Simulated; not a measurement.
# Ru2Si6V2, a composed functional: a self-consistent calculation at fixed positions

Program: an electronic-structure code (development build), plane waves with its own PAW datasets. The cell is a known structure type with other elements put in, at an estimated volume. It was generated, and needn't be a real material.

## Input

Lengths are in Å, energies in eV and positions fractional. Keys for the starting density, mixing and convergence are left out.

```yaml
crystal:
  lattice:
    - [3.603157, 0.0, 0.0]
    - [1.801579, -10.400561, 0.0]
    - [0.0, 0.0, -3.532042]
  atoms:
    - { symbol: Ru, position: [0.205, 0.59, 0.75] }
    - { symbol: Ru, position: [0.795, 0.41, 0.25] }
    - { symbol: Si, position: [0.653, 0.694, 0.75] }
    - { symbol: Si, position: [0.347, 0.306, 0.25] }
    - { symbol: V, position: [0.928, 0.144, 0.75] }
    - { symbol: V, position: [0.072, 0.856, 0.25] }
    - { symbol: Si, position: [0.326, 0.348, 0.75] }
    - { symbol: Si, position: [0.674, 0.652, 0.25] }
    - { symbol: Si, position: [0.525, 0.95, 0.75] }
    - { symbol: Si, position: [0.475, 0.05, 0.25] }
kpoints:
  mp_grid: { grid: [5, 2, 5], shift: [0.5, 0.0, 0.5] }
magnetization:
  spin_polarized: false
scf:
  occupations: { method: fermi_dirac }
  lower_state_search: "off"
hamiltonian:
  pseudopotentials: { kind: paw }
  xc: { exchange: { pbe: 0.33, slater: 0.67 }, correlation: pbe }
basis:
  ecutwfc: 420
```

## Result

- Free energy: -20889.9887 eV per cell, -2088.9989 eV per atom (its zero depends on the PAW datasets)
- Energy extrapolated to zero smearing: -20889.8379 eV per cell
- Valence electrons: 82
- k-points at the start of the run: 18
- Spin: not polarised

Electrons near each atom are the smooth valence density's integral over a sphere (radii in Å: Ru 1.40, Si 1.40, V 1.40). The spheres may overlap, only waves up to 11 Å⁻¹ are summed, and the values aren't ionic charges.

| Atom | Electrons |
|---|---|
| Ru 1 | 15.78 |
| Ru 2 | 15.78 |
| Si 3 | 5.59 |
| Si 4 | 5.59 |
| V 5 | 12.06 |
| V 6 | 12.06 |
| Si 7 | 4.81 |
| Si 8 | 4.81 |
| Si 9 | 4.12 |
| Si 10 | 4.12 |

Long-wave Fourier components of the smooth valence density, as its integral over the cell times exp(-iG·r), in electrons:

| h k l | d, Å | Re | Im |
|---|---|---|---|
| 0 1 0 | 10.401 | -10.2 | 0.00 |
| 0 2 0 | 5.200 | 4.66 | 0.00 |
| 1 0 0 | 3.550 | 16.3 | 0.00 |
| 1 1 0 | 3.550 | 16.3 | 0.00 |
| 0 3 0 | 3.467 | -6.03 | 0.00 |
| 0 1 1 | 3.344 | 1.39 | 0.00 |
| 0 1 -1 | 3.344 | -1.39 | 0.00 |
| 1 2 0 | 3.197 | -8.71 | 0.00 |
| 1 -1 0 | 3.197 | -8.71 | 0.00 |
| 0 2 1 | 2.922 | 31.3 | 0.00 |
| 0 2 -1 | 2.922 | -31.3 | 0.00 |
| 1 3 0 | 2.724 | 5.07 | 0.00 |
| 1 -2 0 | 2.724 | 5.07 | 0.00 |
| 0 4 0 | 2.600 | -24.5 | 0.00 |

This state isn't known to be the ground state.
